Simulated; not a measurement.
# Se4V2Cd, PBE +U: a self-consistent calculation at fixed positions

Program: an electronic-structure code (development build), plane waves with its own PAW datasets. The cell is a known structure type with other elements put in, at an estimated volume. It was generated, and needn't be a real material.

## Input

Lengths are in Å, energies in eV and positions fractional. Keys for the starting density, mixing and convergence are left out.

```yaml
crystal:
  lattice:
    - [0.0, 5.786185, 0.0]
    - [5.786185, 0.0, 0.0]
    - [2.893093, 2.893093, -5.37641]
  atoms:
    - { symbol: Se, position: [0.405, 0.405, 0.73] }
    - { symbol: Se, position: [0.595, 0.135, 0.27] }
    - { symbol: Se, position: [0.865, 0.865, 0.73] }
    - { symbol: Se, position: [0.135, 0.595, 0.27] }
    - { symbol: V, position: [0.75, 0.25, 0.5], spin: 2.0 }
    - { symbol: V, position: [0.5, 0.5, 0.0], spin: -2.0 }
    - { symbol: Cd, position: [0.0, 0.0, 0.0] }
kpoints:
  mp_grid: { grid: [4, 4, 4], shift: [0.0, 0.0, 0.0] }
magnetization:
  spin_polarized: true
scf:
  occupations: { method: fermi_dirac, width: 0.0138 }
hamiltonian:
  pseudopotentials: { kind: paw }
  xc: pbe
  hubbard:
    projectors: all-electron-ortho-atomic
    sites: [{ species: V, l: d, u_eff: 2.56 }]
    double_counting: amf
basis:
  ecutwfc: 420
```

## Result

- Free energy: -35959.9500 eV per cell, -5137.1357 eV per atom (its zero depends on the PAW datasets)
- Energy extrapolated to zero smearing: -35959.9500 eV per cell
- Valence electrons: 110
- k-points at the start of the run: 14
- Spin: collinear
- Total spin moment of the cell: about 0.0 μB

Electrons near each atom are the smooth valence density's integral over a sphere (radii in Å: Se 1.40, V 1.40, Cd 1.40). The spheres may overlap, only waves up to 11 Å⁻¹ are summed, and the values aren't ionic charges. The spin moments are the program's own, from other spheres that don't overlap.

| Atom | Electrons | Spin moment, μB |
|---|---|---|
| Se 1 | 15.19 | 0.00 |
| Se 2 | 15.19 | 0.00 |
| Se 3 | 15.19 | 0.00 |
| Se 4 | 15.19 | 0.00 |
| V 5 | 12.20 | 1.25 |
| V 6 | 12.27 | -1.23 |
| Cd 7 | 18.76 | 0.00 |

Long-wave Fourier components of the smooth valence density, as its integral over the cell times exp(-iG·r), in electrons:

| h k l | d, Å | Re | Im |
|---|---|---|---|
| 0 0 1 | 5.376 | 10.3 | 0.00 |
| 0 1 1 | 5.095 | 1.67 | 10.8 |
| 0 1 0 | 5.095 | 1.67 | -10.8 |
| 1 0 0 | 5.095 | 1.67 | 10.8 |
| 1 0 1 | 5.095 | 1.67 | -10.8 |
| 1 -1 0 | 4.091 | 16.5 | 0.00 |
| 1 1 1 | 4.091 | 16.5 | 0.00 |
| 1 -1 1 | 3.256 | 31.6 | 44.9 |
| 1 -1 -1 | 3.256 | 31.6 | -44.9 |
| 1 1 0 | 3.256 | 31.6 | 44.9 |
| 1 1 2 | 3.256 | 31.6 | -44.9 |
| 0 1 2 | 3.047 | 9.75 | -8.32 |
| 0 1 -1 | 3.047 | 9.75 | 8.32 |
| 1 0 2 | 3.047 | 9.75 | 8.32 |

This state isn't known to be the ground state.
